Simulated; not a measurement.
# Cu2Cr4O8, PBEsol: a self-consistent calculation at fixed positions

Program: an electronic-structure code (development build), plane waves with its own PAW datasets. The cell matches entry 2006190 of the Crystallography Open Database, at 0.987 times its volume per atom.

## Input

Lengths are in Å, energies in eV and positions fractional. Keys for the starting density, mixing and convergence are left out.

```yaml
crystal:
  lattice:
    - [-3.00395694, 3.00395694, 3.87749951]
    - [3.00395694, -3.00395694, 3.87749951]
    - [3.00395694, 3.00395694, -3.87749951]
  atoms:
    - { symbol: Cu, position: [0.125, 0.875, 0.25] }
    - { symbol: Cu, position: [0.875, 0.125, 0.75] }
    - { symbol: Cr, position: [0.0, 0.5, 0.5] }
    - { symbol: Cr, position: [0.5, 0.5, 0.5] }
    - { symbol: Cr, position: [0.5, 0.5, 0.0] }
    - { symbol: Cr, position: [0.5, 0.0, 0.0] }
    - { symbol: O, position: [0.7152, 0.248, 0.4672] }
    - { symbol: O, position: [0.248, 0.2808, 0.5328] }
    - { symbol: O, position: [0.2808, 0.248, 0.0328] }
    - { symbol: O, position: [0.248, 0.7152, 0.9672] }
    - { symbol: O, position: [0.2848, 0.752, 0.5328] }
    - { symbol: O, position: [0.752, 0.2848, 0.0328] }
    - { symbol: O, position: [0.7192, 0.752, 0.9672] }
    - { symbol: O, position: [0.752, 0.7192, 0.4672] }
kpoints:
  mp_grid: { grid: [4, 4, 4], shift: [0.0, 0.0, 0.0] }
magnetization:
  spin_polarized: false
scf:
  occupations: { method: methfessel_paxton, width: 0.2185 }
  lower_state_search: "off"
hamiltonian:
  pseudopotentials: { kind: paw }
  xc: pbesol
basis:
  ecutwfc: 420
```

## Result

- Free energy: -31060.0747 eV per cell, -2218.5768 eV per atom (its zero depends on the PAW datasets)
- Energy extrapolated to zero smearing: -31060.0559 eV per cell
- Valence electrons: 142
- k-points at the start of the run: 13
- Spin: not polarised

Electrons near each atom are the smooth valence density's integral over a sphere (radii in Å: Cu 1.40, Cr 1.40, O 0.95). The spheres may overlap, only waves up to 11 Å⁻¹ are summed, and the values aren't ionic charges.

| Atom | Electrons |
|---|---|
| Cu 1 | 19.07 |
| Cu 2 | 19.07 |
| Cr 3 | 14.24 |
| Cr 4 | 14.24 |
| Cr 5 | 14.24 |
| Cr 6 | 14.24 |
| O 7 | 5.70 |
| O 8 | 5.70 |
| O 9 | 5.70 |
| O 10 | 5.70 |
| O 11 | 5.70 |
| O 12 | 5.70 |
| O 13 | 5.70 |
| O 14 | 5.70 |

Long-wave Fourier components of the smooth valence density, as its integral over the cell times exp(-iG·r), in electrons:

| h k l | d, Å | Re | Im |
|---|---|---|---|
| 0 1 0 | 4.749 | -3.43 | 0.00 |
| 0 1 -1 | 4.749 | 3.43 | 0.00 |
| 1 0 0 | 4.749 | -3.43 | 0.00 |
| 1 0 -1 | 4.749 | -3.43 | 0.00 |
| 1 -1 -1 | 3.004 | 30.5 | 0.00 |
| 1 -1 1 | 3.004 | -30.5 | 0.00 |
| 0 2 -1 | 2.864 | -28.2 | 0.00 |
| 1 1 0 | 2.864 | 28.2 | 0.00 |
| 2 0 -1 | 2.864 | 28.2 | 0.00 |
| 1 1 -2 | 2.864 | -28.2 | 0.00 |
| 0 1 1 | 2.539 | 32.0 | 0.00 |
| 1 -2 0 | 2.539 | -32.0 | 0.00 |
| 1 -2 1 | 2.539 | -32.0 | 0.00 |
| 2 -1 0 | 2.539 | -32.0 | 0.00 |

This state isn't known to be the ground state.
